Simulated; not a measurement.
# N4Be4Ca2, PBE0: a self-consistent calculation at fixed positions

Program: an electronic-structure code (development build), plane waves with its own PAW datasets. The cell is strained, with displaced atoms. It was generated, and needn't be a real material. It carries a charge of -2 e.

## Input

Lengths are in Å, energies in eV and positions fractional. Keys for the starting density, mixing and convergence are left out.

```yaml
crystal:
  lattice:
    - [-2.710344, 2.74473, 3.362872]
    - [2.731051, -2.731632, 3.369024]
    - [2.688455, 2.709743, -3.352284]
  atoms:
    - { symbol: "N", position: [0.329682, 0.829965, 0.161431] }
    - { symbol: "N", position: [0.833005, 0.670529, 0.496901] }
    - { symbol: "N", position: [0.663302, 0.174421, 0.840105] }
    - { symbol: "N", position: [0.169625, 0.330385, 0.499821] }
    - { symbol: Be, position: [0.881549, 0.384121, 0.260407] }
    - { symbol: Be, position: [0.3816, 0.118607, 0.496904] }
    - { symbol: Be, position: [0.115535, 0.623927, 0.739457] }
    - { symbol: Be, position: [0.620521, 0.885958, 0.504296] }
    - { symbol: Ca, position: [0.238201, 0.247929, 0.993815] }
    - { symbol: Ca, position: [0.746322, 0.741705, 0.996254] }
kpoints:
  mp_grid: { grid: [3, 3, 3], shift: [0, 0, 0] }
magnetization:
  spin_polarized: false
scf:
  occupations: { method: fermi_dirac, width: 0.1163 }
hamiltonian:
  pseudopotentials: { kind: paw }
  xc: pbe0
total_charge: -2
basis:
  ecutwfc: 420
```

## Result

The hybrid ran on the mesh above. Its free energy and density were then corrected to a 4×4×5 mesh, by adding the change that a PBE run showed between the two meshes.

- Free energy: -5531.0993 eV per cell, -553.1099 eV per atom (its zero depends on the PAW datasets)
- Valence electrons: 50
- k-points at the start of the run: 14
- Spin: not polarised

Electrons near each atom are the smooth valence density's integral over a sphere (radii in Å: N 1.02, Be 1.31, Ca 1.40). The spheres may overlap, only waves up to 11 Å⁻¹ are summed, and the values aren't ionic charges.

| Atom | Electrons |
|---|---|
| N 1 | 5.25 |
| N 2 | 5.24 |
| N 3 | 5.25 |
| N 4 | 5.21 |
| Be 5 | 4.54 |
| Be 6 | 4.57 |
| Be 7 | 4.48 |
| Be 8 | 4.40 |
| Ca 9 | 8.84 |
| Ca 10 | 8.84 |

Long-wave Fourier components of the smooth valence density, as the integral over the cell of the density times exp(-iG·r), in electrons:

| h k l | d, Å | Re | Im |
|---|---|---|---|
| 1 0 0 | 4.246 | 0.31 | -0.09 |
| 0 1 0 | 4.234 | -0.36 | -0.04 |
| 0 1 -1 | 4.230 | -0.60 | -0.03 |
| 1 0 -1 | 4.209 | 0.05 | 0.17 |
| 1 -1 0 | 3.860 | 7.53 | -0.17 |
| 0 0 1 | 3.829 | 7.57 | 0.33 |
| 1 1 -1 | 3.366 | 5.96 | -0.75 |
| 1 -1 1 | 2.727 | 3.64 | 0.37 |
| 1 -1 -1 | 2.710 | 3.37 | -0.25 |
| 0 2 -1 | 2.539 | -13.3 | -0.19 |
| 1 1 0 | 2.537 | -13.3 | -0.68 |
| 2 0 -1 | 2.535 | -13.4 | -1.05 |
| 1 1 -2 | 2.519 | -13.2 | 0.08 |
| 2 -1 0 | 2.298 | 8.09 | 0.11 |

This state isn't known to be the ground state.
